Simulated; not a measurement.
# Sr4Be2F4, PBE: a self-consistent calculation at fixed positions

Program: an electronic-structure code (development build), plane waves with its own PAW datasets. The cell is a known structure type with other elements put in, at an estimated volume. It was generated, and needn't be a real material.

## Input

Lengths are in Å, energies in eV and positions fractional. Keys for the starting density, mixing and convergence are left out.

```yaml
crystal:
  lattice:
    - [3.990506, 0.0, 0.0]
    - [1.995253, -7.58626, 0.0]
    - [0.0, 0.0, -6.811208]
  atoms:
    - { symbol: Sr, position: [0.29708, 0.40584, 0.39476] }
    - { symbol: Sr, position: [0.70292, 0.59416, 0.89476] }
    - { symbol: Sr, position: [0.46603, 0.06794, 0.73448] }
    - { symbol: Sr, position: [0.53397, 0.93206, 0.23448] }
    - { symbol: Be, position: [0.09575, 0.8085, 0.57788] }
    - { symbol: Be, position: [0.90425, 0.1915, 0.07788] }
    - { symbol: F, position: [0.06294, 0.87412, 0.94128] }
    - { symbol: F, position: [0.93706, 0.12588, 0.44128] }
    - { symbol: F, position: [0.32509, 0.34982, 0.98596] }
    - { symbol: F, position: [0.67491, 0.65018, 0.48596] }
kpoints:
  mp_grid: { grid: [5, 3, 3], shift: [0.0, 0.5, 0.0] }
magnetization:
  spin_polarized: false
scf:
  occupations: { method: fermi_dirac, width: 0.0165 }
  lower_state_search: "off"
hamiltonian:
  pseudopotentials: { kind: paw }
  xc: pbe
basis:
  ecutwfc: 420
```

## Result

- Free energy: -17596.4931 eV per cell, -1759.6493 eV per atom (its zero depends on the PAW datasets)
- Energy extrapolated to zero smearing: -17596.4892 eV per cell
- Valence electrons: 72
- k-points at the start of the run: 16
- Spin: not polarised

Electrons near each atom are the smooth valence density's integral over a sphere (radii in Å: Sr 1.40, Be 1.31, F 0.96). The spheres may overlap, only waves up to 11 Å⁻¹ are summed, and the values aren't ionic charges.

| Atom | Electrons |
|---|---|
| Sr 1 | 7.99 |
| Sr 2 | 7.99 |
| Sr 3 | 8.06 |
| Sr 4 | 8.06 |
| Be 5 | 1.41 |
| Be 6 | 1.41 |
| F 7 | 6.64 |
| F 8 | 6.64 |
| F 9 | 6.64 |
| F 10 | 6.64 |

Long-wave Fourier components of the smooth valence density, as its integral over the cell times exp(-iG·r), in electrons:

| h k l | d, Å | Re | Im |
|---|---|---|---|
| 0 1 0 | 7.586 | 4.15 | 0.00 |
| 0 1 1 | 5.068 | -2.51 | 2.74 |
| 0 1 -1 | 5.068 | 2.51 | 2.74 |
| 1 0 0 | 3.859 | -7.67 | 0.00 |
| 1 1 0 | 3.859 | -7.67 | 0.00 |
| 0 2 0 | 3.793 | 6.88 | 0.00 |
| 0 0 2 | 3.406 | 12.8 | 16.8 |
| 1 0 1 | 3.358 | -1.00 | -5.71 |
| 1 0 -1 | 3.358 | 1.00 | -5.71 |
| 1 1 1 | 3.358 | 1.00 | 5.71 |
| 1 1 -1 | 3.358 | -1.00 | 5.71 |
| 0 2 1 | 3.314 | 8.01 | 14.0 |
| 0 2 -1 | 3.314 | -8.01 | 14.0 |
| 1 2 0 | 3.133 | 14.8 | 0.00 |

This state isn't known to be the ground state.
